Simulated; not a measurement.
# Ni2SnLi, HSE06: a self-consistent calculation at fixed positions

Program: an electronic-structure code (development build), plane waves with its own PAW datasets. The cell is a crystal's, with a point defect. It was generated, and needn't be a real material.

## Input

Lengths are in Å, energies in eV and positions fractional. Keys for the starting density, mixing and convergence are left out.

```yaml
crystal:
  lattice:
    - [-0.008761, 2.930684, 2.942565]
    - [2.95795, -0.023343, 2.957147]
    - [2.944894, 2.932209, -0.010287]
  atoms:
    - { symbol: Ni, position: [0.23958, 0.252088, 0.26152] }
    - { symbol: Sn, position: [0.751414, 0.762264, 0.745768] }
    - { symbol: Li, position: [0.478632, 0.510977, 0.508183] }
    - { symbol: Ni, position: [0.018811, 0.986682, 0.002246] }
kpoints:
  mp_grid: { grid: [3, 3, 3], shift: [0, 0, 0] }
magnetization:
  spin_polarized: false
scf:
  occupations: { method: methfessel_paxton, width: 0.0759 }
hamiltonian:
  pseudopotentials: { kind: paw }
  xc: hse06
basis:
  ecutwfc: 420
```

## Result

The hybrid ran on the mesh above. Its free energy and density were then corrected to a 5×5×5 mesh, by adding the change that a PBE run showed between the two meshes.

- Free energy: -17909.1887 eV per cell, -4477.2972 eV per atom (its zero depends on the PAW datasets)
- Valence electrons: 53
- k-points at the start of the run: 14
- Spin: not polarised

Electrons near each atom are the smooth valence density's integral over a sphere (radii in Å: Ni 1.38, Sn 1.40, Li 1.40). The spheres may overlap, only waves up to 11 Å⁻¹ are summed, and the values aren't ionic charges.

| Atom | Electrons |
|---|---|
| Ni 1 | 17.73 |
| Sn 2 | 12.54 |
| Li 3 | 3.43 |
| Ni 4 | 18.02 |

Long-wave Fourier components of the smooth valence density, as its integral over the cell times exp(-iG·r), in electrons:

| h k l | d, Å | Re | Im |
|---|---|---|---|
| 0 1 0 | 3.428 | 13.0 | -4.12 |
| 0 0 1 | 3.407 | 11.2 | -5.54 |
| 1 0 0 | 3.405 | 13.4 | -7.44 |
| 1 1 1 | 3.392 | 12.2 | 4.76 |
| 0 1 1 | 2.956 | -6.14 | 2.30 |
| 1 1 0 | 2.955 | -6.11 | -0.37 |
| 1 0 1 | 2.943 | -6.25 | -1.69 |
| 0 1 -1 | 2.094 | 28.8 | 1.12 |
| 1 -1 0 | 2.093 | 28.6 | -0.66 |
| 1 2 1 | 2.091 | 28.8 | -0.81 |
| 1 0 -1 | 2.088 | 28.6 | 0.45 |
| 1 1 2 | 2.078 | 28.6 | -1.92 |
| 2 1 1 | 2.076 | 28.5 | -1.46 |
| 0 2 1 | 1.787 | 8.39 | 6.82 |

This state isn't known to be the ground state.
